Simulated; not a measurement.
# RhTe2, a composed functional: a self-consistent calculation at fixed positions

Program: an electronic-structure code (development build), plane waves with its own PAW datasets. The cell matches entry 9009118 of the Crystallography Open Database, at 1.017 times its volume per atom.

## Input

Lengths are in Å, energies in eV and positions fractional. Keys for the starting density, mixing and convergence are left out.

```yaml
crystal:
  lattice:
    - [3.94164314, 0.0, 0.0]
    - [-1.97082157, 3.41356351, 0.0]
    - [0.0, 0.0, 5.43986974]
  atoms:
    - { symbol: Rh, position: [0.0, 0.0, 0.0], spin: 1.0 }
    - { symbol: Te, position: [0.33333, 0.66667, 0.25], spin: 0.0 }
    - { symbol: Te, position: [0.66667, 0.33333, 0.75], spin: 0.0 }
kpoints:
  mp_grid: { grid: [3, 3, 2], shift: [0, 0, 0] }
magnetization:
  spin_polarized: true
scf:
  occupations: { method: fermi_dirac }
hamiltonian:
  pseudopotentials: { kind: paw }
  xc:
    exchange: pbe
    correlation: pbe
    exx: { coeff: 0.299, omega: 0.126 }
basis:
  ecutwfc: 420
```

## Result

The hybrid ran on the mesh above. Its free energy and density were then corrected to a 5×5×4 mesh, by adding the change that a PBE run showed between the two meshes.

- Free energy: -20377.2628 eV per cell, -6792.4209 eV per atom (its zero depends on the PAW datasets)
- Valence electrons: 49
- k-points at the start of the run: 6
- Spin: collinear
- Total spin moment of the cell: about 0.3 μB

Electrons near each atom are the smooth valence density's integral over a sphere (radii in Å: Rh 1.40, Te 1.40). The spheres may overlap, only waves up to 11 Å⁻¹ are summed, and the values aren't ionic charges. The spin moments are the program's own, from other spheres that don't overlap.

| Atom | Electrons | Spin moment, μB |
|---|---|---|
| Rh 1 | 16.47 | 0.01 |
| Te 2 | 14.08 | 0.09 |
| Te 3 | 14.08 | 0.09 |

Long-wave Fourier components of the smooth valence density, as its integral over the cell times exp(-iG·r), in electrons:

| h k l | d, Å | Re | Im |
|---|---|---|---|
| 0 0 1 | 5.440 | 14.6 | 0.00 |
| 0 1 0 | 3.414 | 1.50 | 0.00 |
| 1 0 0 | 3.414 | 1.50 | 0.00 |
| 1 -1 0 | 3.414 | 1.50 | 0.00 |
| 0 1 1 | 2.891 | 26.0 | 0.00 |
| 0 1 -1 | 2.891 | -5.26 | 0.00 |
| 1 0 1 | 2.891 | -5.26 | 0.00 |
| 1 0 -1 | 2.891 | 26.0 | 0.00 |
| 1 -1 1 | 2.891 | 26.0 | 0.00 |
| 1 -1 -1 | 2.891 | -5.26 | 0.00 |
| 0 0 2 | 2.720 | -7.22 | 0.00 |
| 0 1 2 | 2.127 | 13.7 | 0.00 |
| 0 1 -2 | 2.127 | 13.8 | 0.00 |
| 1 0 2 | 2.127 | 13.8 | 0.00 |

This state isn't known to be the ground state.
